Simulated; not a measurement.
# Ir6Mo2, r2SCAN with spin-orbit coupling: a self-consistent calculation at fixed positions

Program: an electronic-structure code (development build), plane waves with its own PAW datasets. The cell is strained, with displaced atoms. It was generated, and needn't be a real material.

## Input

Lengths are in Å, energies in eV and positions fractional. Keys for the starting density, mixing and convergence are left out.

```yaml
crystal:
  lattice:
    - [2.617238, 4.491298, 0.054084]
    - [-2.819422, 4.608029, -0.114563]
    - [0.134776, -0.027905, 4.526768]
  atoms:
    - { symbol: Ir, position: [0.837346, 0.809216, 0.245762], spin: 1, spin_axis: [0.02976, -0.00616, 0.99954] }
    - { symbol: Ir, position: [0.137871, 0.693012, 0.707598], spin: 1, spin_axis: [0.02976, -0.00616, 0.99954] }
    - { symbol: Ir, position: [0.297248, 0.850234, 0.233668], spin: 1, spin_axis: [0.02976, -0.00616, 0.99954] }
    - { symbol: Ir, position: [0.175913, 0.190736, 0.780671], spin: 1, spin_axis: [0.02976, -0.00616, 0.99954] }
    - { symbol: Ir, position: [0.813782, 0.315727, 0.264305], spin: 1, spin_axis: [0.02976, -0.00616, 0.99954] }
    - { symbol: Ir, position: [0.638636, 0.196678, 0.738381], spin: 1, spin_axis: [0.02976, -0.00616, 0.99954] }
    - { symbol: Mo, position: [0.309562, 0.344103, 0.27263], spin: 2, spin_axis: [0.02976, -0.00616, 0.99954] }
    - { symbol: Mo, position: [0.667541, 0.700549, 0.752249], spin: 2, spin_axis: [0.02976, -0.00616, 0.99954] }
kpoints:
  mp_grid: { grid: [4, 4, 4], shift: [0.0, 0.5, 0.0] }
magnetization:
  noncollinear: true
  spin_orbit: true
scf:
  occupations: { method: fermi_dirac, width: 0.0417 }
hamiltonian:
  pseudopotentials: { kind: paw_fr }
  xc: r2scan
basis:
  ecutwfc: 500
```

## Result

- Free energy: -81467.4173 eV per cell, -10183.4272 eV per atom (its zero depends on the PAW datasets)
- Energy extrapolated to zero smearing: -81467.4041 eV per cell
- Valence electrons: 130
- k-points at the start of the run: 64
- Spin: spinor wavefunctions, with every site's spin moment under 0.01 μB

Electrons near each atom are the smooth valence density's integral over a sphere (radii in Å: Ir 1.40, Mo 1.40). The spheres may overlap, only waves up to 11 Å⁻¹ are summed, and the values aren't ionic charges.

| Atom | Electrons |
|---|---|
| Ir 1 | 16.50 |
| Ir 2 | 16.51 |
| Ir 3 | 16.39 |
| Ir 4 | 16.45 |
| Ir 5 | 16.37 |
| Ir 6 | 16.45 |
| Mo 7 | 13.16 |
| Mo 8 | 13.02 |

Long-wave Fourier components of the smooth valence density, as its integral over the cell times exp(-iG·r), in electrons:

| h k l | d, Å | Re | Im |
|---|---|---|---|
| 0 1 0 | 4.750 | 2.77 | -0.27 |
| 1 0 0 | 4.573 | 5.14 | -1.63 |
| 1 1 0 | 4.546 | 0.24 | 4.36 |
| 0 0 1 | 4.520 | -2.75 | -0.55 |
| 0 1 -1 | 3.374 | -0.99 | -0.61 |
| 1 0 1 | 3.290 | 2.38 | -4.04 |
| 1 1 -1 | 3.223 | 2.54 | -0.93 |
| 1 1 1 | 3.188 | -7.90 | -10.3 |
| 0 1 1 | 3.183 | 7.42 | -0.75 |
| 1 0 -1 | 3.144 | -3.47 | 2.38 |
| 1 -1 0 | 2.713 | -2.99 | -7.13 |
| 1 2 0 | 2.696 | -3.42 | -5.42 |
| 2 1 0 | 2.599 | -4.12 | 1.80 |
| 1 -1 1 | 2.390 | 3.95 | 1.32 |

This state isn't known to be the ground state.
